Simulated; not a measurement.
# Li8Ta4, a composed functional: a self-consistent calculation at fixed positions

Program: an electronic-structure code (development build), plane waves with its own PAW datasets. The cell is a known structure type with other elements put in, at an estimated volume. It was generated, and needn't be a real material.

## Input

Lengths are in Å, energies in eV and positions fractional. Keys for the starting density, mixing and convergence are left out.

```yaml
crystal:
  lattice:
    - [4.922919, 0.0, 0.0]
    - [-2.461459, 4.263377, 0.0]
    - [0.0, 0.0, 8.058593]
  atoms:
    - { symbol: Li, position: [0.833, 0.666, 0.25] }
    - { symbol: Li, position: [0.167, 0.833, 0.75] }
    - { symbol: Li, position: [0.334, 0.167, 0.25] }
    - { symbol: Li, position: [0.167, 0.334, 0.75] }
    - { symbol: Li, position: [0.833, 0.167, 0.25] }
    - { symbol: Li, position: [0.666, 0.833, 0.75] }
    - { symbol: Ta, position: [0.3333, 0.6667, 0.063] }
    - { symbol: Ta, position: [0.6666, 0.3333, 0.563] }
    - { symbol: Ta, position: [0.3333, 0.6667, 0.437] }
    - { symbol: Ta, position: [0.6667, 0.3334, 0.937] }
    - { symbol: Li, position: [0.0, 0.0, 0.0] }
    - { symbol: Li, position: [0.0, 0.0, 0.5] }
kpoints:
  mp_grid: { grid: [4, 4, 3], shift: [0.0, 0.0, 0.5] }
magnetization:
  spin_polarized: false
scf:
  occupations: { method: fermi_dirac }
  lower_state_search: "off"
hamiltonian:
  pseudopotentials: { kind: paw }
  xc: { exchange: b88, correlation: lda }
basis:
  ecutwfc: 420
```

## Result

- Free energy: -41867.7693 eV per cell, -3488.9808 eV per atom (its zero depends on the PAW datasets)
- Energy extrapolated to zero smearing: -41867.5188 eV per cell
- Valence electrons: 76
- k-points at the start of the run: 17
- Spin: not polarised

Electrons near each atom are the smooth valence density's integral over a sphere (radii in Å: Li 1.40, Ta 1.40). The spheres may overlap, only waves up to 11 Å⁻¹ are summed, and the values aren't ionic charges.

| Atom | Electrons |
|---|---|
| Li 1 | 3.11 |
| Li 2 | 3.11 |
| Li 3 | 3.11 |
| Li 4 | 3.11 |
| Li 5 | 3.11 |
| Li 6 | 3.11 |
| Ta 7 | 11.15 |
| Ta 8 | 11.15 |
| Ta 9 | 11.15 |
| Ta 10 | 11.15 |
| Li 11 | 3.13 |
| Li 12 | 3.13 |

Long-wave Fourier components of the smooth valence density, as its integral over the cell times exp(-iG·r), in electrons:

| h k l | d, Å | Re | Im |
|---|---|---|---|
| 0 1 0 | 4.263 | -11.4 | 0.00 |
| 1 0 0 | 4.263 | -11.4 | 0.00 |
| 1 -1 0 | 4.263 | -11.4 | -0.01 |
| 0 0 2 | 4.029 | 15.8 | 0.00 |
| 0 1 1 | 3.768 | 7.36 | 0.00 |
| 0 1 -1 | 3.768 | -7.37 | 0.00 |
| 1 0 1 | 3.768 | -7.36 | 0.00 |
| 1 0 -1 | 3.768 | 7.37 | 0.00 |
| 1 -1 1 | 3.768 | 7.37 | 0.00 |
| 1 -1 -1 | 3.768 | -7.37 | 0.00 |
| 0 1 2 | 2.928 | -6.94 | 0.00 |
| 0 1 -2 | 2.928 | -6.94 | 0.00 |
| 1 0 2 | 2.928 | -6.94 | 0.00 |
| 1 0 -2 | 2.928 | -6.94 | 0.00 |

This state isn't known to be the ground state.
